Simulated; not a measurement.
# GdAu, PBE: a self-consistent calculation at fixed positions

Program: an electronic-structure code (development build), plane waves with its own PAW datasets. The cell is a known structure type with other elements put in, then strained and with its atoms displaced. It was generated, and needn't be a real material.

## Input

Lengths are in Å, energies in eV and positions fractional. Keys for the starting density, mixing and convergence are left out.

```yaml
crystal:
  lattice:
    - [0.037996, 2.931303, 2.956789]
    - [3.009525, 0.003185, 2.991601]
    - [3.020804, 2.977394, -0.008094]
  atoms:
    - { symbol: Gd, position: [0.003713, 0.971332, 0.075507] }
    - { symbol: Au, position: [0.446755, 0.523263, 0.480959] }
kpoints:
  mp_grid: { grid: [5, 5, 5], shift: [0.0, 0.0, 0.0] }
magnetization:
  spin_polarized: false
scf:
  occupations: { method: fermi_dirac, width: 0.0797 }
  lower_state_search: "off"
hamiltonian:
  pseudopotentials: { kind: paw }
  xc: pbe
basis:
  ecutwfc: 420
```

## Result

- Free energy: -22475.2716 eV per cell, -11237.6358 eV per atom (its zero depends on the PAW datasets)
- Energy extrapolated to zero smearing: -22474.9427 eV per cell
- Valence electrons: 37
- k-points at the start of the run: 63
- Spin: not polarised

Electrons near each atom are the smooth valence density's integral over a sphere (radii in Å: Gd 1.40, Au 1.40). The spheres may overlap, only waves up to 11 Å⁻¹ are summed, and the values aren't ionic charges.

| Atom | Electrons |
|---|---|
| Gd 1 | 15.97 |
| Au 2 | 18.01 |

Long-wave Fourier components of the smooth valence density, as the integral over the cell of the density times exp(-iG·r), in electrons:

| h k l | d, Å | Re | Im |
|---|---|---|---|
| 0 0 1 | 3.461 | -2.56 | -6.99 |
| 1 1 1 | 3.448 | -1.31 | -7.68 |
| 0 1 0 | 3.443 | -1.41 | 4.03 |
| 1 0 0 | 3.390 | -0.61 | -4.54 |
| 0 1 1 | 2.996 | 21.7 | -3.35 |
| 1 1 0 | 2.978 | 21.7 | 3.81 |
| 1 0 1 | 2.952 | 19.5 | 0.13 |
| 1 2 1 | 2.122 | 14.8 | 0.25 |
| 1 1 2 | 2.120 | 12.1 | -1.94 |
| 0 1 -1 | 2.112 | 13.1 | 2.35 |
| 1 0 -1 | 2.102 | 13.9 | 4.75 |
| 1 -1 0 | 2.086 | 13.6 | 2.06 |
| 2 1 1 | 2.081 | 12.6 | 2.14 |
| 1 2 2 | 1.813 | -0.99 | -4.91 |

This state isn't known to be the ground state. Spin polarisation was switched off, and a magnetic state may lie much lower.
